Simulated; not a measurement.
# NaBr, r2SCAN: a self-consistent calculation at fixed positions

Program: an electronic-structure code (development build), plane waves with its own PAW datasets. The cell is a known structure type with other elements put in, at an estimated volume. It was generated, and needn't be a real material.

## Input

Lengths are in Å, energies in eV and positions fractional. Keys for the starting density, mixing and convergence are left out.

```yaml
crystal:
  lattice:
    - [0.0, 3.034118, 3.034118]
    - [3.034118, 0.0, 3.034118]
    - [3.034118, 3.034118, 0.0]
  atoms:
    - { symbol: Na, position: [0.0, 0.0, 0.0] }
    - { symbol: Br, position: [0.5, 0.5, 0.5] }
kpoints:
  mp_grid: { grid: [5, 5, 5], shift: [0.0, 0.0, 0.0] }
magnetization:
  spin_polarized: false
scf:
  occupations: { method: fermi_dirac }
  lower_state_search: "off"
hamiltonian:
  pseudopotentials: { kind: paw }
  xc: r2scan
basis:
  ecutwfc: 500
```

## Result

- Free energy: -4285.0740 eV per cell, -2142.5370 eV per atom (its zero depends on the PAW datasets)
- Energy extrapolated to zero smearing: -4285.0740 eV per cell
- Valence electrons: 16
- k-points at the start of the run: 10
- Spin: not polarised

Electrons near each atom are the smooth valence density's integral over a sphere (radii in Å: Na 1.40, Br 1.40). The spheres may overlap, only waves up to 11 Å⁻¹ are summed, and the values aren't ionic charges.

| Atom | Electrons |
|---|---|
| Na 1 | 8.18 |
| Br 2 | 6.12 |

Long-wave Fourier components of the smooth valence density, as its integral over the cell times exp(-iG·r), in electrons:

| h k l | d, Å | Re | Im |
|---|---|---|---|
| 0 0 1 | 3.503 | 3.29 | 0.00 |
| 0 1 0 | 3.503 | 3.29 | 0.00 |
| 1 0 0 | 3.503 | 3.29 | 0.00 |
| 1 1 1 | 3.503 | 3.29 | 0.00 |
| 0 1 1 | 3.034 | 9.63 | 0.00 |
| 1 0 1 | 3.034 | 9.63 | 0.00 |
| 1 1 0 | 3.034 | 9.63 | 0.00 |
| 0 1 -1 | 2.145 | 6.67 | 0.00 |
| 1 0 -1 | 2.145 | 6.67 | 0.00 |
| 1 1 2 | 2.145 | 6.67 | 0.00 |
| 1 -1 0 | 2.145 | 6.67 | 0.00 |
| 1 2 1 | 2.145 | 6.67 | 0.00 |
| 2 1 1 | 2.145 | 6.67 | 0.00 |
| 0 1 2 | 1.830 | 4.60 | 0.00 |

This state isn't known to be the ground state.
